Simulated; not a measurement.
# Cs3Ga9, r2SCAN: a self-consistent calculation at fixed positions

Program: an electronic-structure code (development build), plane waves with its own PAW datasets. The cell matches entry 1525535 of the Crystallography Open Database, at 0.977 times its volume per atom.

## Input

Lengths are in Å, energies in eV and positions fractional. Keys for the starting density, mixing and convergence are left out.

```yaml
crystal:
  lattice:
    - [0.0, 6.344365, 0.0]
    - [6.344365, 0.0, 0.0]
    - [3.172183, 3.172183, -7.854291]
  atoms:
    - { symbol: Cs, position: [0.0, 0.0, 0.0] }
    - { symbol: Ga, position: [0.606, 0.299, 0.788] }
    - { symbol: Ga, position: [0.701, 0.394, 0.212] }
    - { symbol: Ga, position: [0.606, 0.913, 0.788] }
    - { symbol: Ga, position: [0.087, 0.394, 0.212] }
    - { symbol: Ga, position: [0.5, 0.5, 0.0] }
    - { symbol: Ga, position: [0.776, 0.562, 0.448] }
    - { symbol: Ga, position: [0.438, 0.224, 0.552] }
    - { symbol: Ga, position: [0.776, 0.99, 0.448] }
    - { symbol: Ga, position: [0.01, 0.224, 0.552] }
    - { symbol: Cs, position: [0.367, 0.867, 0.266] }
    - { symbol: Cs, position: [0.133, 0.633, 0.734] }
kpoints:
  mp_grid: { grid: [3, 3, 3], shift: [0.0, 0.0, 0.5] }
magnetization:
  spin_polarized: false
scf:
  occupations: { method: fermi_dirac, width: 0.024 }
  lower_state_search: "off"
hamiltonian:
  pseudopotentials: { kind: paw }
  xc: r2scan
basis:
  ecutwfc: 500
```

## Result

- Free energy: -51172.7108 eV per cell, -4264.3926 eV per atom (its zero depends on the PAW datasets)
- Energy extrapolated to zero smearing: -51172.7108 eV per cell
- Valence electrons: 144
- k-points at the start of the run: 6
- Spin: not polarised

Electrons near each atom are the smooth valence density's integral over a sphere (radii in Å: Cs 1.40, Ga 1.40). The spheres may overlap, only waves up to 11 Å⁻¹ are summed, and the values aren't ionic charges.

| Atom | Electrons |
|---|---|
| Cs 1 | 6.73 |
| Ga 2 | 12.01 |
| Ga 3 | 12.01 |
| Ga 4 | 12.01 |
| Ga 5 | 12.01 |
| Ga 6 | 12.07 |
| Ga 7 | 11.95 |
| Ga 8 | 11.95 |
| Ga 9 | 11.95 |
| Ga 10 | 11.95 |
| Cs 11 | 6.74 |
| Cs 12 | 6.74 |

Long-wave Fourier components of the smooth valence density, as its integral over the cell times exp(-iG·r), in electrons:

| h k l | d, Å | Re | Im |
|---|---|---|---|
| 0 0 1 | 7.854 | -16.5 | 0.00 |
| 0 1 1 | 5.883 | -12.5 | 27.7 |
| 1 0 1 | 5.883 | -12.5 | -27.7 |
| 0 1 0 | 5.883 | -12.5 | -27.7 |
| 1 0 0 | 5.883 | -12.5 | 27.7 |
| 1 1 1 | 4.486 | 0.19 | 0.00 |
| 1 -1 0 | 4.486 | 0.19 | 0.00 |
| 0 1 2 | 4.038 | -12.3 | 5.95 |
| 1 0 2 | 4.038 | -12.3 | -5.95 |
| 0 1 -1 | 4.038 | -12.3 | -5.95 |
| 1 0 -1 | 4.038 | -12.3 | 5.95 |
| 0 0 2 | 3.927 | 2.05 | 0.00 |
| 1 1 2 | 3.896 | 3.40 | 0.00 |
| 1 1 0 | 3.896 | 3.40 | 0.00 |

This state isn't known to be the ground state.
